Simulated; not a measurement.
# Al17N18, PBE: a self-consistent calculation at fixed positions

Program: an electronic-structure code (development build), plane waves with its own PAW datasets. The cell is a crystal's, with a point defect. It was generated, and needn't be a real material.

## Input

Lengths are in Å, energies in eV and positions fractional. Keys for the starting density, mixing and convergence are left out.

```yaml
crystal:
  lattice:
    - [9.35629135, 0.0, 0.0]
    - [-4.67814567, 8.10278599, 0.0]
    - [0.0, 0.0, 5.03680351]
  atoms:
    - { symbol: Al, position: [0.111111111, 0.222222222, 0.0] }
    - { symbol: Al, position: [0.111111111, 0.555555556, 0.0] }
    - { symbol: Al, position: [0.444444444, 0.888888889, 0.0] }
    - { symbol: Al, position: [0.444444444, 0.222222222, 0.0] }
    - { symbol: Al, position: [0.444444444, 0.555555556, 0.0] }
    - { symbol: Al, position: [0.777777778, 0.888888889, 0.0] }
    - { symbol: Al, position: [0.777777778, 0.222222222, 0.0] }
    - { symbol: Al, position: [0.777777778, 0.555555556, 0.0] }
    - { symbol: Al, position: [0.222222222, 0.777777778, 0.5] }
    - { symbol: Al, position: [0.222222222, 0.111111111, 0.5] }
    - { symbol: Al, position: [0.222222222, 0.444444444, 0.5] }
    - { symbol: Al, position: [0.555555556, 0.777777778, 0.5] }
    - { symbol: Al, position: [0.555555556, 0.111111111, 0.5] }
    - { symbol: Al, position: [0.555555556, 0.444444444, 0.5] }
    - { symbol: Al, position: [0.888888889, 0.777777778, 0.5] }
    - { symbol: Al, position: [0.888888889, 0.111111111, 0.5] }
    - { symbol: Al, position: [0.888888889, 0.444444444, 0.5] }
    - { symbol: "N", position: [0.111111111, 0.888888889, 0.379238663], spin: 0.25 }
    - { symbol: "N", position: [0.111111111, 0.222222222, 0.379] }
    - { symbol: "N", position: [0.111111111, 0.555555556, 0.379] }
    - { symbol: "N", position: [0.444444444, 0.888888889, 0.379] }
    - { symbol: "N", position: [0.444444444, 0.222222222, 0.379] }
    - { symbol: "N", position: [0.444444444, 0.555555556, 0.379] }
    - { symbol: "N", position: [0.777777778, 0.888888889, 0.379] }
    - { symbol: "N", position: [0.777777778, 0.222222222, 0.379] }
    - { symbol: "N", position: [0.777777778, 0.555555556, 0.379] }
    - { symbol: "N", position: [0.222292485, 0.777707515, 0.878923484], spin: 0.25 }
    - { symbol: "N", position: [0.222292485, 0.111251636, 0.878923484], spin: 0.25 }
    - { symbol: "N", position: [0.222222222, 0.444444444, 0.879] }
    - { symbol: "N", position: [0.555555556, 0.777777778, 0.879] }
    - { symbol: "N", position: [0.555555556, 0.111111111, 0.879] }
    - { symbol: "N", position: [0.555555556, 0.444444444, 0.879] }
    - { symbol: "N", position: [0.888748364, 0.777707515, 0.878923484], spin: 0.25 }
    - { symbol: "N", position: [0.888888889, 0.111111111, 0.879] }
    - { symbol: "N", position: [0.888888889, 0.444444444, 0.879] }
kpoints:
  mp_grid: { grid: [3, 3, 4], shift: [0.0, 0.0, 0.0] }
magnetization:
  spin_polarized: true
scf:
  occupations: { method: fermi_dirac }
hamiltonian:
  pseudopotentials: { kind: paw }
  xc: pbe
basis:
  ecutwfc: 420
total_charge: -2
```

## Result

- Free energy: -16074.2251 eV per cell, -459.2636 eV per atom (its zero depends on the PAW datasets)
- Energy extrapolated to zero smearing: -16074.1633 eV per cell
- Valence electrons: 143
- k-points at the start of the run: 10
- Spin: collinear
- Total spin moment of the cell: about 0.9 μB

Electrons near each atom are the smooth valence density's integral over a sphere (radii in Å: Al 1.40, N 1.02). The spheres may overlap, only waves up to 11 Å⁻¹ are summed, and the values aren't ionic charges. The spin moments are the program's own, from other spheres that don't overlap.

| Atom | Electrons | Spin moment, μB |
|---|---|---|
| Al 1 | 3.41 | 0.00 |
| Al 2 | 3.41 | 0.00 |
| Al 3 | 3.41 | 0.00 |
| Al 4 | 3.41 | 0.00 |
| Al 5 | 3.39 | 0.00 |
| Al 6 | 3.41 | 0.00 |
| Al 7 | 3.43 | 0.00 |
| Al 8 | 3.41 | 0.00 |
| Al 9 | 3.38 | 0.00 |
| Al 10 | 3.38 | 0.00 |
| Al 11 | 3.41 | 0.00 |
| Al 12 | 3.41 | 0.00 |
| Al 13 | 3.40 | 0.00 |
| Al 14 | 3.41 | 0.00 |
| Al 15 | 3.38 | 0.00 |
| Al 16 | 3.40 | 0.00 |
| Al 17 | 3.40 | 0.00 |
| N 18 | 4.93 | 0.35 |
| N 19 | 5.18 | 0.00 |
| N 20 | 5.18 | 0.00 |
| N 21 | 5.18 | 0.00 |
| N 22 | 5.18 | 0.00 |
| N 23 | 5.18 | 0.00 |
| N 24 | 5.18 | 0.00 |
| N 25 | 5.18 | 0.00 |
| N 26 | 5.18 | 0.00 |
| N 27 | 4.98 | 0.10 |
| N 28 | 4.98 | 0.10 |
| N 29 | 5.18 | 0.01 |
| N 30 | 5.18 | 0.01 |
| N 31 | 5.18 | 0.00 |
| N 32 | 5.18 | 0.01 |
| N 33 | 4.98 | 0.10 |
| N 34 | 5.18 | 0.00 |
| N 35 | 5.18 | 0.00 |

Long-wave Fourier components of the smooth valence density, as its integral over the cell times exp(-iG·r), in electrons:

| h k l | d, Å | Re | Im |
|---|---|---|---|
| 1 0 0 | 8.103 | -1.63 | 1.31 |
| 1 -1 0 | 8.103 | -0.32 | 2.07 |
| 0 1 0 | 8.103 | -1.63 | -1.31 |
| 0 0 1 | 5.037 | -1.30 | 0.26 |
| 1 1 0 | 4.678 | -1.41 | 0.00 |
| 1 -2 0 | 4.678 | 0.71 | 1.22 |
| 2 -1 0 | 4.678 | 0.71 | 1.22 |
| 0 1 1 | 4.278 | -0.97 | -0.67 |
| 0 1 -1 | 4.278 | -0.80 | -0.72 |
| 1 0 1 | 4.278 | -0.80 | 0.72 |
| 1 0 -1 | 4.278 | -0.97 | 0.67 |
| 1 -1 1 | 4.278 | -0.09 | 1.17 |
| 1 -1 -1 | 4.278 | -0.23 | 1.05 |
| 2 0 0 | 4.051 | -0.41 | 1.03 |

This state isn't known to be the ground state.
